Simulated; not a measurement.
# IrF6Sr, PBE0: a self-consistent calculation at fixed positions

Program: an electronic-structure code (development build), plane waves with its own PAW datasets. The cell is a known structure type with other elements put in, then strained and with its atoms displaced. It was generated, and needn't be a real material.

## Input

Lengths are in Å, energies in eV and positions fractional. Keys for the starting density, mixing and convergence are left out.

```yaml
crystal:
  lattice:
    - [3.552456, 2.100533, 2.358159]
    - [-3.710063, 2.255585, 2.461888]
    - [0.055476, -4.418232, 2.464666]
  atoms:
    - { symbol: Ir, position: [0.018796, 0.999523, 0.997597] }
    - { symbol: F, position: [0.247804, 0.370225, 0.957339] }
    - { symbol: F, position: [0.914527, 0.241003, 0.339194] }
    - { symbol: F, position: [0.326992, 0.955523, 0.241204] }
    - { symbol: F, position: [0.784915, 0.693185, 0.055607] }
    - { symbol: F, position: [0.076956, 0.772732, 0.681888] }
    - { symbol: F, position: [0.660687, 0.067306, 0.772294] }
    - { symbol: Sr, position: [0.501166, 0.518587, 0.499137] }
kpoints:
  mp_grid: { grid: [2, 2, 2], shift: [0, 0, 0] }
magnetization:
  spin_polarized: false
scf:
  occupations: { method: cold, width: 0.2865 }
hamiltonian:
  pseudopotentials: { kind: paw }
  xc: pbe0
basis:
  ecutwfc: 420
```

## Result

The hybrid ran on the mesh above. Its free energy and density were then corrected to a 4×4×4 mesh, by adding the change that a PBE run showed between the two meshes.

- Free energy: -20331.8293 eV per cell, -2541.4787 eV per atom (its zero depends on the PAW datasets)
- Valence electrons: 69
- k-points at the start of the run: 8
- Spin: not polarised

Electrons near each atom are the smooth valence density's integral over a sphere (radii in Å: Ir 1.40, F 0.96, Sr 1.40). The spheres may overlap, only waves up to 11 Å⁻¹ are summed, and the values aren't ionic charges.

| Atom | Electrons |
|---|---|
| Ir 1 | 16.48 |
| F 2 | 6.70 |
| F 3 | 6.71 |
| F 4 | 6.79 |
| F 5 | 6.78 |
| F 6 | 6.79 |
| F 7 | 6.72 |
| Sr 8 | 7.83 |

Long-wave Fourier components of the smooth valence density, as its integral over the cell times exp(-iG·r), in electrons:

| h k l | d, Å | Re | Im |
|---|---|---|---|
| 0 0 1 | 4.930 | 13.9 | 0.03 |
| 0 1 0 | 4.879 | 13.1 | 1.15 |
| 1 0 0 | 4.665 | 12.5 | -1.56 |
| 0 1 -1 | 3.831 | 15.3 | 0.89 |
| 1 0 -1 | 3.690 | 14.2 | -1.59 |
| 1 -1 0 | 3.628 | 12.1 | -1.10 |
| 0 1 1 | 3.192 | 6.77 | 0.89 |
| 1 1 0 | 3.163 | 9.67 | 1.25 |
| 1 0 1 | 3.150 | 9.46 | -1.76 |
| 1 1 -1 | 2.983 | 12.7 | 1.83 |
| 1 -1 1 | 2.939 | 14.1 | -1.69 |
| 1 -1 -1 | 2.905 | 14.2 | -0.35 |
| 0 0 2 | 2.465 | 4.58 | 1.14 |
| 0 2 0 | 2.439 | 5.01 | 0.71 |

This state isn't known to be the ground state.
